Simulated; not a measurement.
# O6Ti2Ba2, r2SCAN: a self-consistent calculation at fixed positions

Program: an electronic-structure code (development build), plane waves with its own PAW datasets. The cell matches entry 1542189 of the Crystallography Open Database, at 0.967 times its volume per atom.

## Input

Lengths are in Å, energies in eV and positions fractional. Keys for the starting density, mixing and convergence are left out.

```yaml
crystal:
  lattice:
    - [4.03721559, 4.03721559, 0.0]
    - [4.03721559, -4.03721559, 0.0]
    - [0.0, 0.0, 4.03721559]
  atoms:
    - { symbol: O, position: [0.0, 0.0, 0.5] }
    - { symbol: O, position: [0.5, 0.5, 0.5] }
    - { symbol: O, position: [0.25, 0.25, 0.0] }
    - { symbol: O, position: [0.75, 0.75, 0.0] }
    - { symbol: O, position: [0.25, 0.75, 0.0] }
    - { symbol: O, position: [0.75, 0.25, 0.0] }
    - { symbol: Ti, position: [0.0, 0.5, 0.5] }
    - { symbol: Ti, position: [0.5, 0.0, 0.5] }
    - { symbol: Ba, position: [0.0, 0.0, 0.0] }
    - { symbol: Ba, position: [0.5, 0.5, 0.0] }
kpoints:
  mp_grid: { grid: [3, 3, 5], shift: [0.0, 0.0, 0.5] }
magnetization:
  spin_polarized: true
scf:
  occupations: { method: gaussian, width: 0.0706 }
hamiltonian:
  pseudopotentials: { kind: paw }
  xc: r2scan
basis:
  ecutwfc: 500
```

## Result

- Free energy: -20331.0948 eV per cell, -2033.1095 eV per atom (its zero depends on the PAW datasets)
- Energy extrapolated to zero smearing: -20331.0877 eV per cell
- Valence electrons: 80
- k-points at the start of the run: 9
- Spin: collinear
- Total spin moment of the cell: about 5.3 μB

Electrons near each atom are the smooth valence density's integral over a sphere (radii in Å: O 0.95, Ti 1.40, Ba 1.40). The spheres may overlap, only waves up to 11 Å⁻¹ are summed, and the values aren't ionic charges. The spin moments are the program's own, from other spheres that don't overlap.

| Atom | Electrons | Spin moment, μB |
|---|---|---|
| O 1 | 5.78 | 0.02 |
| O 2 | 5.78 | 0.02 |
| O 3 | 5.79 | 0.15 |
| O 4 | 5.79 | 0.15 |
| O 5 | 5.79 | 0.15 |
| O 6 | 5.79 | 0.15 |
| Ti 7 | 10.35 | 1.89 |
| Ti 8 | 10.35 | 1.89 |
| Ba 9 | 8.76 | 0.10 |
| Ba 10 | 8.76 | 0.10 |

Long-wave Fourier components of the smooth valence density, as its integral over the cell times exp(-iG·r), in electrons:

| h k l | d, Å | Re | Im |
|---|---|---|---|
| 0 0 1 | 4.037 | 3.79 | 0.00 |
| 1 1 0 | 4.037 | 3.75 | 0.00 |
| 1 -1 0 | 4.037 | 3.75 | 0.00 |
| 0 2 0 | 2.855 | 11.6 | 0.00 |
| 1 1 1 | 2.855 | 11.6 | 0.00 |
| 1 1 -1 | 2.855 | 11.6 | 0.00 |
| 1 -1 1 | 2.855 | 11.6 | 0.00 |
| 1 -1 -1 | 2.855 | 11.6 | 0.00 |
| 2 0 0 | 2.855 | 11.6 | 0.00 |
| 0 2 1 | 2.331 | -30.1 | 0.00 |
| 0 2 -1 | 2.331 | -30.1 | 0.00 |
| 2 0 1 | 2.331 | -30.1 | 0.00 |
| 2 0 -1 | 2.331 | -30.1 | 0.00 |
| 0 0 2 | 2.019 | 30.9 | 0.00 |

This state isn't known to be the ground state.
